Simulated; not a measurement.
# Ni9Dy3, PBE: a self-consistent calculation at fixed positions

Program: an electronic-structure code (development build), plane waves with its own PAW datasets. The cell is disordered. It was generated, and needn't be a real material.

## Input

Lengths are in Å, energies in eV and positions fractional. Keys for the starting density, mixing and convergence are left out.

```yaml
crystal:
  lattice:
    - [4.896274, -0.547326, -0.616703]
    - [1.124455, 5.659482, 0.603948]
    - [-0.633954, -0.400925, 6.32608]
  atoms:
    - { symbol: Ni, position: [0.56092, 0.774639, 0.956892] }
    - { symbol: Ni, position: [0.746704, 0.249067, 0.215139] }
    - { symbol: Ni, position: [0.152197, 0.680655, 0.651422] }
    - { symbol: Ni, position: [0.003036, 0.341221, 0.531492] }
    - { symbol: Ni, position: [0.363094, 0.091799, 0.677515] }
    - { symbol: Ni, position: [0.368854, 0.30349, 0.375376] }
    - { symbol: Dy, position: [0.61273, 0.677092, 0.515466] }
    - { symbol: Dy, position: [0.020831, 0.497792, 0.993985] }
    - { symbol: Ni, position: [0.964059, 0.802319, 0.285849] }
    - { symbol: Ni, position: [0.357632, 0.077645, 0.092722] }
    - { symbol: Ni, position: [0.487516, 0.4087, 0.863699] }
    - { symbol: Dy, position: [0.901697, 0.030631, 0.807334] }
kpoints:
  mp_grid: { grid: [4, 3, 3], shift: [0.0, 0.0, 0.5] }
magnetization:
  spin_polarized: false
scf:
  occupations: { method: fermi_dirac }
  lower_state_search: "off"
hamiltonian:
  pseudopotentials: { kind: paw }
  xc: pbe
basis:
  ecutwfc: 420
```

## Result

- Free energy: -84360.8506 eV per cell, -7030.0709 eV per atom (its zero depends on the PAW datasets)
- Energy extrapolated to zero smearing: -84359.5931 eV per cell
- Valence electrons: 222
- k-points at the start of the run: 19
- Spin: not polarised

Electrons near each atom are the smooth valence density's integral over a sphere (radii in Å: Ni 1.38, Dy 1.40). The spheres may overlap, only waves up to 11 Å⁻¹ are summed, and the values aren't ionic charges.

| Atom | Electrons |
|---|---|
| Ni 1 | 17.88 |
| Ni 2 | 17.78 |
| Ni 3 | 18.05 |
| Ni 4 | 18.03 |
| Ni 5 | 17.99 |
| Ni 6 | 17.87 |
| Dy 7 | 18.18 |
| Dy 8 | 18.28 |
| Ni 9 | 17.48 |
| Ni 10 | 17.88 |
| Ni 11 | 17.99 |
| Dy 12 | 18.31 |

Long-wave Fourier components of the smooth valence density, as its integral over the cell times exp(-iG·r), in electrons:

| h k l | d, Å | Re | Im |
|---|---|---|---|
| 0 0 1 | 6.217 | 1.90 | 14.3 |
| 0 1 0 | 5.783 | -6.80 | -12.9 |
| 1 0 0 | 4.835 | -4.54 | -7.49 |
| 0 1 1 | 4.319 | -2.03 | -0.27 |
| 1 0 -1 | 4.294 | -27.5 | 14.0 |
| 0 1 -1 | 4.155 | 23.4 | 0.70 |
| 1 1 0 | 3.859 | -20.3 | 8.79 |
| 1 -1 0 | 3.576 | 4.70 | -12.5 |
| 1 1 -1 | 3.519 | -7.86 | -5.96 |
| 1 0 1 | 3.470 | 1.35 | 4.22 |
| 1 -1 -1 | 3.381 | 8.71 | -4.17 |
| 0 0 2 | 3.109 | 6.07 | -0.18 |
| 1 1 1 | 3.082 | 9.27 | 5.16 |
| 1 0 -2 | 2.918 | 5.45 | 7.35 |

This state isn't known to be the ground state.
